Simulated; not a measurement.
# Ba2Mn4O6, PBE +U: a self-consistent calculation at fixed positions

Program: an electronic-structure code (development build), plane waves with its own PAW datasets. The cell matches entry 2002227 of the Crystallography Open Database, at 1.030 times its volume per atom.

## Input

Lengths are in Å, energies in eV and positions fractional. Keys for the starting density, mixing and convergence are left out.

```yaml
crystal:
  lattice:
    - [-5.53737378, 2.21404067, 1.79344868]
    - [5.53737378, -2.21404067, 1.79344868]
    - [11.07474756, 4.42808134, -3.58689736]
  atoms:
    - { symbol: Ba, position: [0.5, 0.5, 0.0] }
    - { symbol: Ba, position: [0.5, 0.5, 0.5] }
    - { symbol: Mn, position: [0.5, 0.1883, 0.34415] }
    - { symbol: Mn, position: [0.5, 0.1883, 0.84415] }
    - { symbol: Mn, position: [0.5, 0.8117, 0.15585] }
    - { symbol: Mn, position: [0.5, 0.8117, 0.65585] }
    - { symbol: O, position: [0.0, 0.203, 0.1015] }
    - { symbol: O, position: [0.0, 0.203, 0.6015] }
    - { symbol: O, position: [0.0, 0.797, 0.3985] }
    - { symbol: O, position: [0.0, 0.797, 0.8985] }
    - { symbol: O, position: [0.5, 0.0, 0.25] }
    - { symbol: O, position: [0.5, 0.0, 0.75] }
kpoints:
  mp_grid: { grid: [6, 5, 3], shift: [0.5, 0.5, 0.5] }
magnetization:
  spin_polarized: true
scf:
  occupations: { method: cold, width: 0.2294 }
hamiltonian:
  pseudopotentials: { kind: paw }
  xc: pbe
  hubbard:
    projectors: all-electron-ortho-atomic
    sites: [{ species: Mn, l: d, u: 7.06, j: 0.72 }]
basis:
  ecutwfc: 420
```

## Result

- Free energy: -30900.6257 eV per cell, -2575.0521 eV per atom (its zero depends on the PAW datasets)
- Energy extrapolated to zero smearing: -30900.6257 eV per cell
- Valence electrons: 116
- k-points at the start of the run: 45 (the crystal's symmetry wasn't imposed)
- Spin: collinear
- Total spin moment of the cell: about 0.0 μB

Electrons near each atom are the smooth valence density's integral over a sphere (radii in Å: Ba 1.40, Mn 1.40, O 0.95). The spheres may overlap, only waves up to 11 Å⁻¹ are summed, and the values aren't ionic charges. The spin moments are the program's own, from other spheres that don't overlap.

| Atom | Electrons | Spin moment, μB |
|---|---|---|
| Ba 1 | 7.40 | 0.00 |
| Ba 2 | 7.40 | 0.00 |
| Mn 3 | 14.17 | 4.13 |
| Mn 4 | 14.17 | 4.13 |
| Mn 5 | 14.17 | -4.13 |
| Mn 6 | 14.17 | -4.13 |
| O 7 | 5.67 | -0.01 |
| O 8 | 5.67 | -0.01 |
| O 9 | 5.67 | 0.01 |
| O 10 | 5.67 | 0.01 |
| O 11 | 5.65 | 0.00 |
| O 12 | 5.65 | 0.00 |

Long-wave Fourier components of the smooth valence density, as its integral over the cell times exp(-iG·r), in electrons:

| h k l | d, Å | Re | Im |
|---|---|---|---|
| 1 -1 -2 | 5.537 | -30.8 | 0.00 |
| 0 0 2 | 4.112 | -11.7 | 0.00 |
| 1 -1 0 | 4.112 | -11.7 | 0.00 |
| 0 1 0 | 3.412 | 23.9 | 0.00 |
| 1 0 -2 | 3.412 | 23.9 | 0.00 |
| 1 -1 -4 | 2.836 | 20.3 | 0.00 |
| 2 -2 -2 | 2.836 | 20.3 | 0.00 |
| 0 1 -2 | 2.787 | -36.8 | 0.00 |
| 1 0 0 | 2.787 | -36.8 | 0.00 |
| 2 -2 -4 | 2.769 | 22.0 | 0.00 |
| 1 -2 -2 | 2.572 | -43.8 | 0.00 |
| 2 -1 -4 | 2.572 | -43.8 | 0.00 |
| 1 0 -4 | 2.490 | 0.75 | 0.00 |
| 0 1 2 | 2.490 | 0.75 | 0.00 |

This state isn't known to be the ground state.
